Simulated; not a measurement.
# VSe2Na, a composed functional: a self-consistent calculation at fixed positions

Program: an electronic-structure code (development build), plane waves with its own PAW datasets. The cell is a known structure type with other elements put in, then strained and with its atoms displaced. It was generated, and needn't be a real material.

## Input

Lengths are in Å, energies in eV and positions fractional. Keys for the starting density, mixing and convergence are left out.

```yaml
crystal:
  lattice:
    - [1.6985, 2.941886, 0.042762]
    - [-1.763705, 2.979533, 0.082765]
    - [-0.062034, -1.822041, 7.026544]
  atoms:
    - { symbol: V, position: [0.028117, 0.008414, 0.001294], spin: 2.0 }
    - { symbol: Se, position: [0.671561, 0.597389, 0.838431] }
    - { symbol: Na, position: [0.824994, 0.78384, 0.511927] }
    - { symbol: Se, position: [0.360106, 0.470578, 0.213403] }
kpoints:
  mp_grid: { grid: [6, 6, 3], shift: [0, 0, 0] }
magnetization:
  spin_polarized: true
scf:
  occupations: { method: fermi_dirac, width: 0.042 }
hamiltonian:
  pseudopotentials: { kind: paw }
  xc: { preset: r2scan0, exx: 0.083 }
basis:
  ecutwfc: 500
```

## Result

- Free energy: -15363.7264 eV per cell, -3840.9316 eV per atom (its zero depends on the PAW datasets)
- Energy extrapolated to zero smearing: -15363.7254 eV per cell
- Valence electrons: 54
- k-points at the start of the run: 56
- Spin: collinear
- Total spin moment of the cell: about 2.0 μB

Electrons near each atom are the smooth valence density's integral over a sphere (radii in Å: V 1.40, Se 1.40, Na 1.40). The spheres may overlap, only waves up to 11 Å⁻¹ are summed, and the values aren't ionic charges. The spin moments are the program's own, from other spheres that don't overlap.

| Atom | Electrons | Spin moment, μB |
|---|---|---|
| V 1 | 12.78 | 1.67 |
| Se 2 | 15.57 | -0.04 |
| Na 3 | 8.33 | 0.01 |
| Se 4 | 15.32 | -0.08 |

Long-wave Fourier components of the smooth valence density, as its integral over the cell times exp(-iG·r), in electrons:

| h k l | d, Å | Re | Im |
|---|---|---|---|
| 0 0 1 | 7.062 | 14.7 | -1.34 |
| 0 0 2 | 3.531 | -0.01 | 4.29 |
| 0 1 0 | 3.002 | -10.0 | 10.4 |
| 1 0 0 | 2.932 | -0.91 | 5.66 |
| 1 1 -1 | 2.913 | -4.33 | -2.91 |
| 1 1 0 | 2.881 | 6.82 | 0.99 |
| 0 1 -1 | 2.869 | 7.36 | -6.85 |
| 1 0 -1 | 2.850 | 17.2 | -6.65 |
| 0 1 1 | 2.668 | -7.46 | -1.29 |
| 1 0 1 | 2.586 | -14.5 | -1.71 |
| 1 1 -2 | 2.537 | -14.2 | 1.40 |
| 1 1 1 | 2.475 | 27.9 | -14.4 |
| 1 0 -2 | 2.425 | 26.7 | 8.70 |
| 0 1 -2 | 2.410 | 24.2 | 7.68 |

This state isn't known to be the ground state.
